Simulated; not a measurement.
# AgSbLi2, r2SCAN: a self-consistent calculation at fixed positions

Program: an electronic-structure code (development build), plane waves with its own PAW datasets. The cell is strained, with displaced atoms. It was generated, and needn't be a real material.

## Input

Lengths are in Å, energies in eV and positions fractional. Keys for the starting density, mixing and convergence are left out.

```yaml
crystal:
  lattice:
    - [0.058817, 3.243139, 3.2354]
    - [3.379917, -0.006432, 3.300649]
    - [3.300096, 3.228566, 0.07339]
  atoms:
    - { symbol: Ag, position: [0.672212, 0.795686, 0.759492] }
    - { symbol: Sb, position: [0.042274, 0.963766, 0.960639] }
    - { symbol: Li, position: [0.255793, 0.260413, 0.197763] }
    - { symbol: Li, position: [0.497609, 0.511319, 0.457046] }
kpoints:
  mp_grid: { grid: [5, 5, 5], shift: [0.0, 0.5, 0.5] }
magnetization:
  spin_polarized: false
scf:
  occupations: { method: gaussian, width: 0.0124 }
  lower_state_search: "off"
hamiltonian:
  pseudopotentials: { kind: paw }
  xc: r2scan
basis:
  ecutwfc: 500
```

## Result

- Free energy: -14514.5892 eV per cell, -3628.6473 eV per atom (its zero depends on the PAW datasets)
- Energy extrapolated to zero smearing: -14514.5892 eV per cell
- Valence electrons: 40
- k-points at the start of the run: 63
- Spin: not polarised

Electrons near each atom are the smooth valence density's integral over a sphere (radii in Å: Ag 1.40, Sb 1.40, Li 1.40). The spheres may overlap, only waves up to 11 Å⁻¹ are summed, and the values aren't ionic charges.

| Atom | Electrons |
|---|---|
| Ag 1 | 18.31 |
| Sb 2 | 13.38 |
| Li 3 | 2.74 |
| Li 4 | 2.64 |

Long-wave Fourier components of the smooth valence density, as the integral over the cell of the density times exp(-iG·r), in electrons:

| h k l | d, Å | Re | Im |
|---|---|---|---|
| 0 1 0 | 3.821 | 12.3 | 14.5 |
| 1 1 1 | 3.812 | 10.0 | -10.6 |
| 1 0 0 | 3.722 | 1.20 | 7.89 |
| 0 0 1 | 3.700 | 9.68 | 14.4 |
| 0 1 1 | 3.308 | -4.10 | 8.91 |
| 1 0 1 | 3.239 | -2.64 | -5.74 |
| 1 1 0 | 3.229 | -3.57 | -2.95 |
| 1 2 1 | 2.361 | 19.6 | 1.95 |
| 1 -1 0 | 2.322 | 16.4 | 4.00 |
| 1 1 2 | 2.307 | 18.8 | 5.40 |
| 2 1 1 | 2.290 | 17.8 | 6.14 |
| 0 1 -1 | 2.284 | 19.2 | -3.49 |
| 1 0 -1 | 2.263 | 17.1 | 0.88 |
| 0 2 1 | 2.014 | -2.34 | -1.71 |

This state isn't known to be the ground state.
